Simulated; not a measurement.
# Ag2F8Au2, a composed functional: a self-consistent calculation at fixed positions

Program: an electronic-structure code (development build), plane waves with its own PAW datasets. The cell is a known structure type with other elements put in, at an estimated volume, with no exact symmetry. It was generated, and needn't be a real material.

## Input

Lengths are in Å, energies in eV and positions fractional. Keys for the starting density, mixing and convergence are left out.

```yaml
crystal:
  lattice:
    - [-0.02321403, 5.46330855, -0.01196435]
    - [5.6325615, -0.02321403, -0.16222698]
    - [2.95618061, 2.73122072, -5.34845592]
  atoms:
    - { symbol: Ag, position: [0.251078, 0.23195, 0.527806] }
    - { symbol: Ag, position: [0.760482, 0.735853, 0.504065] }
    - { symbol: F, position: [0.524571, 0.010672, 0.278446] }
    - { symbol: F, position: [0.030983, 0.215478, 0.23839] }
    - { symbol: F, position: [0.220157, 0.712537, 0.2228] }
    - { symbol: F, position: [0.679649, 0.537325, 0.248361] }
    - { symbol: F, position: [0.929029, 0.801094, 0.759932] }
    - { symbol: F, position: [0.428609, 0.950576, 0.76908] }
    - { symbol: F, position: [0.286816, 0.442602, 0.738403] }
    - { symbol: F, position: [0.784594, 0.310606, 0.759201] }
    - { symbol: Au, position: [0.491574, 0.008582, 0.989335] }
    - { symbol: Au, position: [0.020889, 0.503224, 0.968048] }
kpoints:
  mp_grid: { grid: [4, 4, 4], shift: [0.0, 0.5, 0.0] }
magnetization:
  spin_polarized: false
scf:
  occupations: { method: fermi_dirac }
  lower_state_search: "off"
hamiltonian:
  pseudopotentials: { kind: paw }
  xc: { exchange: r2scan, correlation: pbe }
basis:
  ecutwfc: 500
```

## Result

- Free energy: -47998.5838 eV per cell, -3999.8820 eV per atom (its zero depends on the PAW datasets)
- Energy extrapolated to zero smearing: -47998.5836 eV per cell
- Valence electrons: 132
- k-points at the start of the run: 32
- Spin: not polarised

Electrons near each atom are the smooth valence density's integral over a sphere (radii in Å: Ag 1.40, F 0.96, Au 1.40). The spheres may overlap, only waves up to 11 Å⁻¹ are summed, and the values aren't ionic charges.

| Atom | Electrons |
|---|---|
| Ag 1 | 17.89 |
| Ag 2 | 17.85 |
| F 3 | 6.72 |
| F 4 | 6.83 |
| F 5 | 6.89 |
| F 6 | 6.69 |
| F 7 | 6.82 |
| F 8 | 6.85 |
| F 9 | 6.84 |
| F 10 | 6.85 |
| Au 11 | 18.99 |
| Au 12 | 18.70 |

Long-wave Fourier components of the smooth valence density, as the integral over the cell of the density times exp(-iG·r), in electrons:

| h k l | d, Å | Re | Im |
|---|---|---|---|
| 0 0 1 | 5.255 | 0.21 | 7.44 |
| 0 1 1 | 5.083 | 3.21 | -1.68 |
| 1 0 1 | 4.857 | 2.43 | -0.05 |
| 0 1 0 | 4.845 | 0.16 | 0.40 |
| 1 0 0 | 4.838 | -0.87 | -3.52 |
| 1 -1 0 | 3.936 | -8.59 | -3.53 |
| 1 1 1 | 3.902 | -9.04 | -5.58 |
| 1 -1 -1 | 3.208 | -53.5 | 2.55 |
| 1 1 2 | 3.200 | -49.4 | -1.53 |
| 1 -1 1 | 3.096 | -46.9 | 3.80 |
| 1 1 0 | 3.070 | -49.1 | -3.35 |
| 0 1 2 | 3.054 | -1.72 | 0.72 |
| 1 0 2 | 2.955 | -5.27 | -1.28 |
| 1 0 -1 | 2.943 | -1.28 | -5.54 |

This state isn't known to be the ground state.
